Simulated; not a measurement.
# NaTe2, a composed functional: a self-consistent calculation at fixed positions

Program: an electronic-structure code (development build), plane waves with its own PAW datasets. The cell is a crystal's, with a point defect. It was generated, and needn't be a real material.

## Input

Lengths are in Å, energies in eV and positions fractional. Keys for the starting density, mixing and convergence are left out.

```yaml
crystal:
  lattice:
    - [2.124481, 3.691765, -0.015089]
    - [-2.15753, 3.710846, -0.029556]
    - [0.036496, -2.512933, 7.335782]
  atoms:
    - { symbol: Na, position: [0.858029, 0.094488, 0.975844] }
    - { symbol: Te, position: [0.279369, 0.236979, 0.775851] }
    - { symbol: Te, position: [0.780896, 0.771303, 0.278035] }
kpoints:
  mp_grid: { grid: [5, 5, 3], shift: [0.0, 0.5, 0.5] }
magnetization:
  spin_polarized: false
scf:
  occupations: { method: gaussian, width: 0.0217 }
  lower_state_search: "off"
hamiltonian:
  pseudopotentials: { kind: paw }
  xc:
    exchange: { pbe: { weight: 1.0, kappa: 0.646, mu: 0.1892 } }
    correlation: { pbe: { weight: 1.0, beta: 0.084 } }
basis:
  ecutwfc: 420
```

## Result

- Free energy: -15364.7274 eV per cell, -5121.5758 eV per atom (its zero depends on the PAW datasets)
- Energy extrapolated to zero smearing: -15364.7266 eV per cell
- Valence electrons: 41
- k-points at the start of the run: 38
- Spin: not polarised

Electrons near each atom are the smooth valence density's integral over a sphere (radii in Å: Na 1.40, Te 1.40). The spheres may overlap, only waves up to 11 Å⁻¹ are summed, and the values aren't ionic charges.

| Atom | Electrons |
|---|---|
| Na 1 | 8.53 |
| Te 2 | 13.96 |
| Te 3 | 13.81 |

Long-wave Fourier components of the smooth valence density, as its integral over the cell times exp(-iG·r), in electrons:

| h k l | d, Å | Re | Im |
|---|---|---|---|
| 0 0 1 | 7.320 | 8.03 | 1.34 |
| 0 1 0 | 3.661 | 8.21 | -4.12 |
| 0 0 2 | 3.660 | -13.6 | 9.35 |
| 1 1 -1 | 3.657 | 4.72 | 1.19 |
| 1 0 0 | 3.641 | 4.51 | 5.53 |
| 0 1 -1 | 3.537 | -15.7 | -7.83 |
| 1 0 -1 | 3.500 | -15.9 | 5.17 |
| 1 1 0 | 3.494 | -13.7 | 6.54 |
| 1 1 -2 | 3.086 | 25.5 | 2.30 |
| 1 0 1 | 3.063 | 21.1 | -0.91 |
| 0 1 1 | 3.063 | 24.5 | -6.50 |
| 0 1 -2 | 2.856 | 2.37 | -5.61 |
| 1 0 -2 | 2.827 | 5.47 | 3.65 |
| 1 1 1 | 2.813 | 7.66 | 2.04 |

This state isn't known to be the ground state.
